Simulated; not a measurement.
# La4Cu4Si4, r2SCAN: a self-consistent calculation at fixed positions

Program: an electronic-structure code (development build), plane waves with its own PAW datasets. The cell is strained, with displaced atoms. It was generated, and needn't be a real material.

## Input

Lengths are in Å, energies in eV and positions fractional. Keys for the starting density, mixing and convergence are left out.

```yaml
crystal:
  lattice:
    - [6.389335, 3.692934, 0.003365]
    - [-2.130174, 3.69362, -0.001222]
    - [4.264139, -0.000509, 8.152259]
  atoms:
    - { symbol: La, position: [0.008536, 0.998056, 0.001286] }
    - { symbol: La, position: [0.500375, 0.490143, 0.996836] }
    - { symbol: La, position: [0.254709, 0.744472, 0.496932] }
    - { symbol: La, position: [0.753037, 0.241667, 0.5029] }
    - { symbol: Cu, position: [0.041282, 0.627846, 0.251553] }
    - { symbol: Cu, position: [0.548664, 0.11671, 0.245921] }
    - { symbol: Cu, position: [0.463458, 0.874696, 0.751887] }
    - { symbol: Cu, position: [0.94846, 0.377818, 0.755006] }
    - { symbol: Si, position: [0.285742, 0.382395, 0.751506] }
    - { symbol: Si, position: [0.7943, 0.865969, 0.74831] }
    - { symbol: Si, position: [0.203511, 0.131846, 0.250683] }
    - { symbol: Si, position: [0.705243, 0.614, 0.247794] }
kpoints:
  mp_grid: { grid: [3, 5, 3], shift: [0.0, 0.5, 0.5] }
magnetization:
  spin_polarized: false
scf:
  occupations: { method: fermi_dirac, width: 0.0268 }
  lower_state_search: "off"
hamiltonian:
  pseudopotentials: { kind: paw }
  xc: r2scan
basis:
  ecutwfc: 500
```

## Result

- Free energy: -54147.8469 eV per cell, -4512.3206 eV per atom (its zero depends on the PAW datasets)
- Energy extrapolated to zero smearing: -54147.8424 eV per cell
- Valence electrons: 136
- k-points at the start of the run: 23
- Spin: not polarised

Electrons near each atom are the smooth valence density's integral over a sphere (radii in Å: La 1.40, Cu 1.40, Si 1.40). The spheres may overlap, only waves up to 11 Å⁻¹ are summed, and the values aren't ionic charges.

| Atom | Electrons |
|---|---|
| La 1 | 8.20 |
| La 2 | 8.19 |
| La 3 | 8.18 |
| La 4 | 8.20 |
| Cu 5 | 18.72 |
| Cu 6 | 18.70 |
| Cu 7 | 18.70 |
| Cu 8 | 18.72 |
| Si 9 | 3.43 |
| Si 10 | 3.46 |
| Si 11 | 3.45 |
| Si 12 | 3.44 |

Long-wave Fourier components of the smooth valence density, as the integral over the cell of the density times exp(-iG·r), in electrons:

| h k l | d, Å | Re | Im |
|---|---|---|---|
| 0 0 1 | 8.150 | 1.12 | 0.10 |
| 1 0 1 | 6.725 | -1.33 | -0.95 |
| 1 0 0 | 6.721 | -0.13 | 1.95 |
| 1 0 2 | 4.377 | 0.78 | -1.19 |
| 1 0 -1 | 4.373 | 0.76 | 0.68 |
| 0 1 -1 | 4.126 | -0.46 | 0.24 |
| 0 1 0 | 4.125 | 0.35 | 0.73 |
| 0 0 2 | 4.075 | -49.5 | 1.01 |
| 1 1 0 | 3.693 | -13.4 | 0.17 |
| 1 -1 1 | 3.690 | -12.9 | -0.98 |
| 2 0 1 | 3.690 | -15.0 | -0.90 |
| 1 1 -1 | 3.364 | -48.3 | -0.49 |
| 1 1 1 | 3.364 | 47.4 | -0.49 |
| 1 -1 2 | 3.363 | 47.7 | -1.08 |

This state isn't known to be the ground state.
